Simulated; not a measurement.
# Ge2Ti2La, HSE06: a self-consistent calculation at fixed positions

Program: an electronic-structure code (development build), plane waves with its own PAW datasets. The cell is a known structure type with other elements put in, then strained and with its atoms displaced. It was generated, and needn't be a real material.

## Input

Lengths are in Å, energies in eV and positions fractional. Keys for the starting density, mixing and convergence are left out.

```yaml
crystal:
  lattice:
    - [2.294625, 3.803562, 0.028624]
    - [-2.085845, 3.683022, 0.027951]
    - [0.001099, 0.053309, 6.893284]
  atoms:
    - { symbol: Ge, position: [0.351723, 0.285651, 0.31396] }
    - { symbol: Ge, position: [0.59698, 0.708569, 0.70284] }
    - { symbol: Ti, position: [0.320416, 0.320843, 0.634115] }
    - { symbol: Ti, position: [0.702299, 0.654289, 0.320186] }
    - { symbol: La, position: [0.080016, 0.889458, 0.008254] }
kpoints:
  mp_grid: { grid: [3, 3, 2], shift: [0, 0, 0] }
magnetization:
  spin_polarized: false
scf:
  occupations: { method: gaussian, width: 0.1294 }
hamiltonian:
  pseudopotentials: { kind: paw }
  xc: hse06
basis:
  ecutwfc: 420
```

## Result

The hybrid ran on the mesh above. Its free energy and density were then corrected to a 5×5×3 mesh, by adding the change that a PBE run showed between the two meshes.

- Free energy: -19844.1291 eV per cell, -3968.8258 eV per atom (its zero depends on the PAW datasets)
- Valence electrons: 63
- k-points at the start of the run: 10
- Spin: not polarised

Electrons near each atom are the smooth valence density's integral over a sphere (radii in Å: Ge 1.40, Ti 1.40, La 1.40). The spheres may overlap, only waves up to 11 Å⁻¹ are summed, and the values aren't ionic charges.

| Atom | Electrons |
|---|---|
| Ge 1 | 13.56 |
| Ge 2 | 13.31 |
| Ti 3 | 11.06 |
| Ti 4 | 10.92 |
| La 5 | 8.21 |

Long-wave Fourier components of the smooth valence density, as its integral over the cell times exp(-iG·r), in electrons:

| h k l | d, Å | Re | Im |
|---|---|---|---|
| 0 0 1 | 6.893 | -11.8 | -1.67 |
| 1 0 0 | 3.871 | -17.0 | -4.94 |
| 1 1 0 | 3.739 | -16.1 | -1.01 |
| 0 1 0 | 3.688 | -9.34 | 2.70 |
| 0 0 2 | 3.446 | -17.0 | -0.56 |
| 1 0 1 | 3.386 | 11.0 | -2.37 |
| 1 0 -1 | 3.364 | 13.7 | 3.89 |
| 1 1 1 | 3.308 | 20.0 | 2.51 |
| 1 1 -1 | 3.265 | 6.88 | -4.08 |
| 0 1 1 | 3.263 | 1.63 | 6.71 |
| 0 1 -1 | 3.242 | 16.6 | 4.89 |
| 1 0 2 | 2.584 | 11.3 | -2.60 |
| 1 0 -2 | 2.564 | 16.2 | -4.99 |
| 1 1 2 | 2.554 | 11.4 | 3.49 |

This state isn't known to be the ground state.
